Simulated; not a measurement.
# B2Sn5Rh6Ge, PBEsol: a self-consistent calculation at fixed positions

Program: an electronic-structure code (development build), plane waves with its own PAW datasets. The cell is a crystal's, with a point defect. It was generated, and needn't be a real material.

## Input

Lengths are in Å, energies in eV and positions fractional. Keys for the starting density, mixing and convergence are left out.

```yaml
crystal:
  lattice:
    - [3.389238, 5.937959, 0.006846]
    - [-3.399383, 5.943816, 0.010167]
    - [-0.002826, 0.00836, 5.758187]
  atoms:
    - { symbol: B, position: [0.007141, 0.996317, 0.501395] }
    - { symbol: Sn, position: [0.041239, 0.58515, 0.007388] }
    - { symbol: Sn, position: [0.602767, 0.409686, 0.035679] }
    - { symbol: Sn, position: [0.388841, 0.003199, 0.972731] }
    - { symbol: B, position: [0.01109, 0.999263, 0.009645] }
    - { symbol: Sn, position: [0.346215, 0.342487, 0.512925] }
    - { symbol: Sn, position: [0.642714, 0.667696, 0.463274] }
    - { symbol: Rh, position: [0.231709, 0.765524, 0.189822] }
    - { symbol: Rh, position: [0.683562, 0.036511, 0.754002] }
    - { symbol: Rh, position: [0.01495, 0.243926, 0.244934] }
    - { symbol: Rh, position: [0.2436, 0.727928, 0.756611] }
    - { symbol: Rh, position: [0.716645, 0.017445, 0.24478] }
    - { symbol: Rh, position: [0.033919, 0.238952, 0.752748] }
    - { symbol: Ge, position: [0.622597, 0.386428, 0.553495] }
kpoints:
  mp_grid: { grid: [3, 3, 3], shift: [0.0, 0.5, 0.5] }
magnetization:
  spin_polarized: false
scf:
  occupations: { method: fermi_dirac }
  lower_state_search: "off"
hamiltonian:
  pseudopotentials: { kind: paw }
  xc: pbesol
basis:
  ecutwfc: 420
```

## Result

- Free energy: -72336.3742 eV per cell, -5166.8839 eV per atom (its zero depends on the PAW datasets)
- Energy extrapolated to zero smearing: -72336.2834 eV per cell
- Valence electrons: 192
- k-points at the start of the run: 14
- Spin: not polarised

Electrons near each atom are the smooth valence density's integral over a sphere (radii in Å: B 1.15, Sn 1.40, Rh 1.40, Ge 1.40). The spheres may overlap, only waves up to 11 Å⁻¹ are summed, and the values aren't ionic charges.

| Atom | Electrons |
|---|---|
| B 1 | 2.58 |
| Sn 2 | 12.43 |
| Sn 3 | 12.41 |
| Sn 4 | 12.55 |
| B 5 | 3.19 |
| Sn 6 | 12.72 |
| Sn 7 | 12.60 |
| Rh 8 | 16.87 |
| Rh 9 | 16.42 |
| Rh 10 | 16.41 |
| Rh 11 | 16.57 |
| Rh 12 | 16.28 |
| Rh 13 | 16.43 |
| Ge 14 | 14.22 |

Long-wave Fourier components of the smooth valence density, as its integral over the cell times exp(-iG·r), in electrons:

| h k l | d, Å | Re | Im |
|---|---|---|---|
| 1 1 0 | 5.941 | 25.1 | 1.95 |
| 0 1 0 | 5.899 | 5.22 | -13.5 |
| 1 0 0 | 5.890 | -2.66 | -1.72 |
| 0 0 1 | 5.758 | 7.59 | 2.15 |
| 1 1 1 | 4.141 | -6.43 | 0.04 |
| 1 1 -1 | 4.129 | 0.72 | 1.50 |
| 0 1 1 | 4.125 | 17.5 | 9.96 |
| 1 0 1 | 4.119 | 20.4 | -20.1 |
| 1 0 -1 | 4.116 | 9.09 | -9.13 |
| 0 1 -1 | 4.116 | 7.72 | 12.0 |
| 1 2 0 | 3.424 | -26.1 | 22.3 |
| 2 1 0 | 3.418 | -18.7 | -25.8 |
| 1 -1 0 | 3.394 | -19.7 | 16.0 |
| 2 2 0 | 2.970 | -10.5 | -0.56 |

This state isn't known to be the ground state.
